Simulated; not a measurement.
# ErCo5, PBE: a self-consistent calculation at fixed positions

Program: an electronic-structure code (development build), plane waves with its own PAW datasets. The cell matches entry 1524175 of the Crystallography Open Database, at 1.014 times its volume per atom.

## Input

Lengths are in Å, energies in eV and positions fractional. Keys for the starting density, mixing and convergence are left out.

```yaml
crystal:
  lattice:
    - [2.446751, 4.237893, 0.0]
    - [-2.446751, 4.237893, 0.0]
    - [0.0, 0.0, 4.021313]
  atoms:
    - { symbol: Er, position: [0.0, 0.0, 0.0] }
    - { symbol: Co, position: [0.5, 0.5, 0.5] }
    - { symbol: Co, position: [0.5, 0.0, 0.5] }
    - { symbol: Co, position: [0.0, 0.5, 0.5] }
    - { symbol: Co, position: [0.3333, 0.3334, 0.0] }
    - { symbol: Co, position: [0.6666, 0.6667, 0.0] }
kpoints:
  mp_grid: { grid: [4, 4, 5], shift: [0.0, 0.0, 0.5] }
magnetization:
  spin_polarized: false
scf:
  occupations: { method: fermi_dirac }
  lower_state_search: "off"
hamiltonian:
  pseudopotentials: { kind: paw }
  xc: pbe
basis:
  ecutwfc: 420
```

## Result

- Free energy: -37716.3614 eV per cell, -6286.0602 eV per atom (its zero depends on the PAW datasets)
- Energy extrapolated to zero smearing: -37715.8828 eV per cell
- Valence electrons: 107
- k-points at the start of the run: 21
- Spin: not polarised

Electrons near each atom are the smooth valence density's integral over a sphere (radii in Å: Er 1.40, Co 1.39). The spheres may overlap, only waves up to 11 Å⁻¹ are summed, and the values aren't ionic charges.

| Atom | Electrons |
|---|---|
| Er 1 | 20.06 |
| Co 2 | 16.90 |
| Co 3 | 16.90 |
| Co 4 | 16.90 |
| Co 5 | 16.88 |
| Co 6 | 16.88 |

Long-wave Fourier components of the smooth valence density, as its integral over the cell times exp(-iG·r), in electrons:

| h k l | d, Å | Re | Im |
|---|---|---|---|
| 0 1 0 | 4.238 | -11.5 | 0.00 |
| 1 0 0 | 4.238 | -11.5 | 0.00 |
| 1 1 0 | 4.238 | -11.5 | 0.00 |
| 0 0 1 | 4.021 | 2.84 | 0.00 |
| 0 1 1 | 2.917 | 14.2 | 0.00 |
| 0 1 -1 | 2.917 | 14.2 | 0.00 |
| 1 0 1 | 2.917 | 14.2 | 0.00 |
| 1 0 -1 | 2.917 | 14.2 | 0.00 |
| 1 1 1 | 2.917 | 14.2 | 0.00 |
| 1 1 -1 | 2.917 | 14.2 | 0.00 |
| 1 -1 0 | 2.447 | 23.5 | 0.01 |
| 1 2 0 | 2.447 | 23.5 | -0.01 |
| 2 1 0 | 2.447 | 23.5 | 0.01 |
| 0 2 0 | 2.119 | 30.8 | 0.01 |

This state isn't known to be the ground state.
